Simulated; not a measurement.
# VF6Cs2Tl, a composed functional: a self-consistent calculation at fixed positions

Program: an electronic-structure code (development build), plane waves with its own PAW datasets. The cell is strained, with displaced atoms. It was generated, and needn't be a real material.

## Input

Lengths are in Å, energies in eV and positions fractional. Keys for the starting density, mixing and convergence are left out.

```yaml
crystal:
  lattice:
    - [-0.085368, 4.672018, 4.636986]
    - [4.556184, -0.061105, 4.612723]
    - [4.527195, 4.618766, -0.032116]
  atoms:
    - { symbol: V, position: [0.995408, 5.0e-06, 0.006536] }
    - { symbol: F, position: [0.802275, 0.205027, 0.191314] }
    - { symbol: F, position: [0.211748, 0.783201, 0.220713] }
    - { symbol: F, position: [0.208003, 0.791827, 0.79224] }
    - { symbol: F, position: [0.799988, 0.211197, 0.786621] }
    - { symbol: F, position: [0.233802, 0.206633, 0.775968] }
    - { symbol: F, position: [0.784655, 0.784384, 0.233351] }
    - { symbol: Cs, position: [0.26121, 0.248964, 0.244212] }
    - { symbol: Cs, position: [0.762291, 0.758104, 0.753543] }
    - { symbol: Tl, position: [0.504833, 0.495101, 0.495906] }
kpoints:
  mp_grid: { grid: [2, 2, 2], shift: [0, 0, 0] }
magnetization:
  spin_polarized: false
scf:
  occupations: { method: fermi_dirac, width: 0.0264 }
hamiltonian:
  pseudopotentials: { kind: paw }
  xc: { preset: r2scan0, exx: 0.137 }
basis:
  ecutwfc: 500
```

## Result

The hybrid ran on the mesh above. Its free energy and density were then corrected to a 4×4×4 mesh, by adding the change that an r2SCAN run showed between the two meshes.

- Free energy: -30612.9789 eV per cell, -3061.2979 eV per atom (its zero depends on the PAW datasets)
- Valence electrons: 86
- k-points at the start of the run: 8
- Spin: not polarised

Electrons near each atom are the smooth valence density's integral over a sphere (radii in Å: V 1.40, F 0.96, Cs 1.40, Tl 1.40). The spheres may overlap, only waves up to 11 Å⁻¹ are summed, and the values aren't ionic charges.

| Atom | Electrons |
|---|---|
| V 1 | 12.96 |
| F 2 | 6.79 |
| F 3 | 6.74 |
| F 4 | 6.75 |
| F 5 | 6.75 |
| F 6 | 6.73 |
| F 7 | 6.75 |
| Cs 8 | 6.68 |
| Cs 9 | 6.68 |
| Tl 10 | 11.15 |

Long-wave Fourier components of the smooth valence density, as its integral over the cell times exp(-iG·r), in electrons:

| h k l | d, Å | Re | Im |
|---|---|---|---|
| 1 0 0 | 5.413 | 10.1 | 0.19 |
| 0 1 0 | 5.375 | 10.6 | -0.12 |
| 0 0 1 | 5.330 | 9.43 | -0.56 |
| 1 1 1 | 5.281 | 10.5 | -0.55 |
| 1 0 1 | 4.675 | 23.3 | 0.36 |
| 1 1 0 | 4.641 | 22.9 | 1.15 |
| 0 1 1 | 4.583 | 24.2 | -0.43 |
| 1 -1 0 | 3.314 | 15.2 | -0.64 |
| 0 1 -1 | 3.297 | 13.5 | -1.36 |
| 2 1 1 | 3.290 | 14.2 | 0.95 |
| 1 0 -1 | 3.281 | 14.3 | 0.54 |
| 1 2 1 | 3.241 | 14.7 | -0.79 |
| 1 1 2 | 3.233 | 14.5 | -1.71 |
| 2 0 1 | 2.833 | -1.48 | 0.80 |

This state isn't known to be the ground state.
